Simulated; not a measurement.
# TiB2Os3, PBE with spin-orbit coupling: a self-consistent calculation at fixed positions

Program: an electronic-structure code (development build), plane waves with its own PAW datasets. The cell is a known structure type with other elements put in, then strained and with its atoms displaced. It was generated, and needn't be a real material.

## Input

Lengths are in Å, energies in eV and positions fractional. Keys for the starting density, mixing and convergence are left out.

```yaml
crystal:
  lattice:
    - [2.571223, 4.240443, 0.011519]
    - [-2.313305, 4.091534, 0.037603]
    - [-0.015757, 0.017132, 2.961033]
  atoms:
    - { symbol: Ti, position: [0.000889, 0.019291, 0.968285] }
    - { symbol: B, position: [0.325191, 0.348097, 0.013303] }
    - { symbol: B, position: [0.672539, 0.6629, 0.014241] }
    - { symbol: Os, position: [0.509116, 0.524069, 0.501089] }
    - { symbol: Os, position: [0.498933, 0.997493, 0.527063] }
    - { symbol: Os, position: [0.015368, 0.530981, 0.500198] }
kpoints:
  mp_grid: { grid: [4, 5, 6], shift: [0.0, 0.0, 0.5] }
magnetization:
  noncollinear: true
  spin_orbit: true
scf:
  occupations: { method: fermi_dirac, width: 0.0747 }
hamiltonian:
  pseudopotentials: { kind: paw_fr }
  xc: pbe
basis:
  ecutwfc: 420
```

## Result

- Free energy: -37047.9303 eV per cell, -6174.6551 eV per atom (its zero depends on the PAW datasets)
- Energy extrapolated to zero smearing: -37047.8976 eV per cell
- Valence electrons: 66
- k-points at the start of the run: 60
- Spin: spinor wavefunctions, with every site's spin moment under 0.01 μB

Electrons near each atom are the smooth valence density's integral over a sphere (radii in Å: Ti 1.40, B 1.15, Os 1.40). The spheres may overlap, only waves up to 11 Å⁻¹ are summed, and the values aren't ionic charges.

| Atom | Electrons |
|---|---|
| Ti 1 | 11.23 |
| B 2 | 4.15 |
| B 3 | 4.42 |
| Os 4 | 16.49 |
| Os 5 | 16.44 |
| Os 6 | 16.22 |

Long-wave Fourier components of the smooth valence density, as its integral over the cell times exp(-iG·r), in electrons:

| h k l | d, Å | Re | Im |
|---|---|---|---|
| 1 0 0 | 4.325 | -4.76 | -0.61 |
| 1 1 0 | 4.160 | -4.51 | -0.43 |
| 0 1 0 | 4.099 | -4.58 | 3.21 |
| 0 0 1 | 2.961 | -16.9 | 2.80 |
| 2 1 0 | 2.477 | 1.65 | 4.14 |
| 1 0 -1 | 2.447 | 12.0 | 0.26 |
| 1 0 1 | 2.439 | 12.0 | 0.34 |
| 1 -1 0 | 2.439 | 0.84 | 0.86 |
| 1 1 1 | 2.426 | 11.8 | -1.01 |
| 0 1 1 | 2.418 | 11.7 | -0.75 |
| 1 1 -1 | 2.398 | 11.3 | -1.23 |
| 0 1 -1 | 2.383 | 11.3 | -5.55 |
| 1 2 0 | 2.349 | 0.33 | -2.51 |
| 2 0 0 | 2.163 | 22.0 | -1.88 |

This state isn't known to be the ground state.
